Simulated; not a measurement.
# NHf2Si2, a composed functional: a self-consistent calculation at fixed positions

Program: an electronic-structure code (development build), plane waves with its own PAW datasets. The cell is a known structure type with other elements put in, then strained and with its atoms displaced. It was generated, and needn't be a real material.

## Input

Lengths are in Å, energies in eV and positions fractional. Keys for the starting density, mixing and convergence are left out.

```yaml
crystal:
  lattice:
    - [2.061315, 3.620064, 0.054903]
    - [-1.923433, 3.540458, 0.06974]
    - [-0.023529, 0.11412, 6.577142]
  atoms:
    - { symbol: "N", position: [0.999421, 0.962552, 0.001755] }
    - { symbol: Hf, position: [0.338561, 0.317891, 0.638564] }
    - { symbol: Hf, position: [0.692882, 0.653486, 0.357948] }
    - { symbol: Si, position: [0.322338, 0.315327, 0.265431] }
    - { symbol: Si, position: [0.678097, 0.653124, 0.732306] }
kpoints:
  mp_grid: { grid: [5, 5, 3], shift: [0.5, 0.0, 0.0] }
magnetization:
  spin_polarized: false
scf:
  occupations: { method: methfessel_paxton, width: 0.0121 }
  lower_state_search: "off"
hamiltonian:
  pseudopotentials: { kind: paw }
  xc: { exchange: r2scan, correlation: pbesol }
basis:
  ecutwfc: 500
```

## Result

- Free energy: -33150.2864 eV per cell, -6630.0573 eV per atom (its zero depends on the PAW datasets)
- Energy extrapolated to zero smearing: -33150.2864 eV per cell
- Valence electrons: 65
- k-points at the start of the run: 38
- Spin: not polarised

Electrons near each atom are the smooth valence density's integral over a sphere (radii in Å: N 1.02, Hf 1.40, Si 1.40). The spheres may overlap, only waves up to 11 Å⁻¹ are summed, and the values aren't ionic charges.

| Atom | Electrons |
|---|---|
| N 1 | 4.23 |
| Hf 2 | 24.39 |
| Hf 3 | 24.42 |
| Si 4 | 3.90 |
| Si 5 | 3.85 |

Long-wave Fourier components of the smooth valence density, as its integral over the cell times exp(-iG·r), in electrons:

| h k l | d, Å | Re | Im |
|---|---|---|---|
| 0 0 1 | 6.574 | -26.1 | -0.38 |
| 1 1 0 | 3.576 | -20.0 | 0.88 |
| 1 0 0 | 3.539 | -14.5 | 1.67 |
| 0 1 0 | 3.423 | -16.4 | -0.96 |
| 0 0 2 | 3.287 | -5.90 | -0.26 |
| 1 1 1 | 3.189 | -4.22 | 1.06 |
| 1 0 1 | 3.129 | 36.0 | -3.12 |
| 1 0 -1 | 3.103 | -8.61 | 1.66 |
| 1 1 -1 | 3.097 | 36.9 | -0.07 |
| 0 1 1 | 3.066 | 36.0 | 4.04 |
| 0 1 -1 | 3.007 | -6.87 | 0.04 |
| 1 1 2 | 2.463 | 30.4 | 0.97 |
| 1 0 2 | 2.421 | -20.1 | 1.75 |
| 0 1 2 | 2.400 | -19.0 | -1.88 |

This state isn't known to be the ground state.
